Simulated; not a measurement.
# Be5Pd4Co, a composed functional: a self-consistent calculation at fixed positions

Program: an electronic-structure code (development build), plane waves with its own PAW datasets. The cell is a stack of two films. It was generated, and needn't be a real material.

## Input

Lengths are in Å, energies in eV and positions fractional. Keys for the starting density, mixing and convergence are left out.

```yaml
crystal:
  lattice:
    - [2.742962, 0.008331, 0.012431]
    - [0.008331, 2.743842, 0.000755]
    - [0.069766, 0.004239, 15.477072]
  atoms:
    - { symbol: Be, position: [0.993747, 0.606571, 0.050999] }
    - { symbol: Be, position: [0.995167, 0.584801, 0.248342] }
    - { symbol: Be, position: [0.999671, 0.617149, 0.450449] }
    - { symbol: Be, position: [0.012248, 0.628119, 0.644386] }
    - { symbol: Pd, position: [0.520547, 0.101195, 0.151928] }
    - { symbol: Pd, position: [0.510137, 0.101955, 0.346209] }
    - { symbol: Pd, position: [0.52287, 0.095162, 0.548163] }
    - { symbol: Pd, position: [0.517686, 0.089812, 0.75187] }
    - { symbol: Be, position: [0.081767, 0.43631, 0.865406] }
    - { symbol: Co, position: [0.572373, 0.968195, 0.943758] }
kpoints:
  mp_grid: { grid: [7, 7, 2], shift: [0.0, 0.0, 0.0] }
magnetization:
  spin_polarized: false
scf:
  occupations: { method: fermi_dirac }
  lower_state_search: "off"
hamiltonian:
  pseudopotentials: { kind: paw }
  xc: { exchange: { rpw86: 0.75, slater: 0.25 }, correlation: pbe }
basis:
  ecutwfc: 420
```

## Result

- Free energy: -33434.4471 eV per cell, -3343.4447 eV per atom (its zero depends on the PAW datasets)
- Energy extrapolated to zero smearing: -33434.3784 eV per cell
- Valence electrons: 99
- k-points at the start of the run: 50
- Spin: not polarised

Electrons near each atom are the smooth valence density's integral over a sphere (radii in Å: Be 1.31, Pd 1.40, Co 1.39). The spheres may overlap, only waves up to 11 Å⁻¹ are summed, and the values aren't ionic charges.

| Atom | Electrons |
|---|---|
| Be 1 | 1.91 |
| Be 2 | 2.14 |
| Be 3 | 2.03 |
| Be 4 | 2.01 |
| Pd 5 | 17.53 |
| Pd 6 | 17.50 |
| Pd 7 | 17.55 |
| Pd 8 | 17.40 |
| Be 9 | 2.12 |
| Co 10 | 16.71 |

Long-wave Fourier components of the smooth valence density, as its integral over the cell times exp(-iG·r), in electrons:

| h k l | d, Å | Re | Im |
|---|---|---|---|
| 0 0 1 | 15.477 | -0.63 | -0.37 |
| 0 0 2 | 7.738 | -1.75 | 1.23 |
| 0 0 3 | 5.159 | -2.37 | 2.61 |
| 0 0 4 | 3.869 | -0.46 | 0.21 |
| 0 0 5 | 3.095 | -3.39 | 57.1 |
| 0 1 0 | 2.744 | 45.4 | -21.3 |
| 1 0 0 | 2.743 | -51.4 | 9.89 |
| 1 0 1 | 2.705 | -1.72 | 3.62 |
| 0 1 1 | 2.702 | -0.81 | 9.19 |
| 0 1 -1 | 2.701 | 6.10 | 5.81 |
| 1 0 -1 | 2.697 | 1.37 | 3.91 |
| 1 0 2 | 2.593 | -0.72 | 2.05 |
| 0 1 2 | 2.587 | -2.93 | 9.40 |
| 0 1 -2 | 2.586 | 5.56 | 4.19 |

This state isn't known to be the ground state.
